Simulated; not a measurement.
# CoW2B2, PBE: a self-consistent calculation at fixed positions

Program: an electronic-structure code (development build), plane waves with its own PAW datasets. The cell is strained, with displaced atoms. It was generated, and needn't be a real material.

## Input

Lengths are in Å, energies in eV and positions fractional. Keys for the starting density, mixing and convergence are left out.

```yaml
crystal:
  lattice:
    - [0.049699, -0.000168, 3.087269]
    - [3.582744, -2.270202, 1.599094]
    - [3.57337, 2.332713, -1.488417]
  atoms:
    - { symbol: Co, position: [0.006015, 0.014676, 0.000169] }
    - { symbol: W, position: [0.53467, 0.711682, 0.754431] }
    - { symbol: W, position: [0.441195, 0.313002, 0.286897] }
    - { symbol: B, position: [0.817881, 0.694521, 0.283709] }
    - { symbol: B, position: [0.209286, 0.291057, 0.669325] }
kpoints:
  mp_grid: { grid: [7, 5, 5], shift: [0.0, 0.5, 0.0] }
magnetization:
  spin_polarized: false
scf:
  occupations: { method: gaussian, width: 0.0104 }
  lower_state_search: "off"
hamiltonian:
  pseudopotentials: { kind: paw }
  xc: pbe
basis:
  ecutwfc: 420
```

## Result

- Free energy: -26208.4518 eV per cell, -5241.6904 eV per atom (its zero depends on the PAW datasets)
- Energy extrapolated to zero smearing: -26208.4516 eV per cell
- Valence electrons: 51
- k-points at the start of the run: 88
- Spin: not polarised

Electrons near each atom are the smooth valence density's integral over a sphere (radii in Å: Co 1.39, W 1.40, B 1.15). The spheres may overlap, only waves up to 11 Å⁻¹ are summed, and the values aren't ionic charges.

| Atom | Electrons |
|---|---|
| Co 1 | 17.80 |
| W 2 | 12.82 |
| W 3 | 13.05 |
| B 4 | 3.42 |
| B 5 | 3.40 |

Long-wave Fourier components of the smooth valence density, as its integral over the cell times exp(-iG·r), in electrons:

| h k l | d, Å | Re | Im |
|---|---|---|---|
| 0 0 1 | 3.901 | 11.0 | 0.02 |
| 0 1 0 | 3.840 | 7.06 | -0.91 |
| 0 1 1 | 3.576 | 1.39 | 2.78 |
| 1 1 0 | 2.867 | 9.89 | -1.48 |
| 1 0 -1 | 2.802 | 14.9 | 1.25 |
| 1 1 -1 | 2.564 | 0.30 | -3.20 |
| 1 0 0 | 2.563 | 0.89 | -1.42 |
| 0 1 -1 | 2.301 | 19.2 | -0.32 |
| 0 1 2 | 2.132 | 13.7 | -2.63 |
| 1 1 1 | 2.119 | 19.0 | -2.40 |
| 0 2 1 | 2.102 | 15.0 | -3.59 |
| 1 2 0 | 2.100 | 18.1 | -2.86 |
| 1 0 -2 | 2.068 | 17.0 | 1.85 |
| 1 -1 -1 | 2.048 | 15.8 | 2.14 |

This state isn't known to be the ground state.
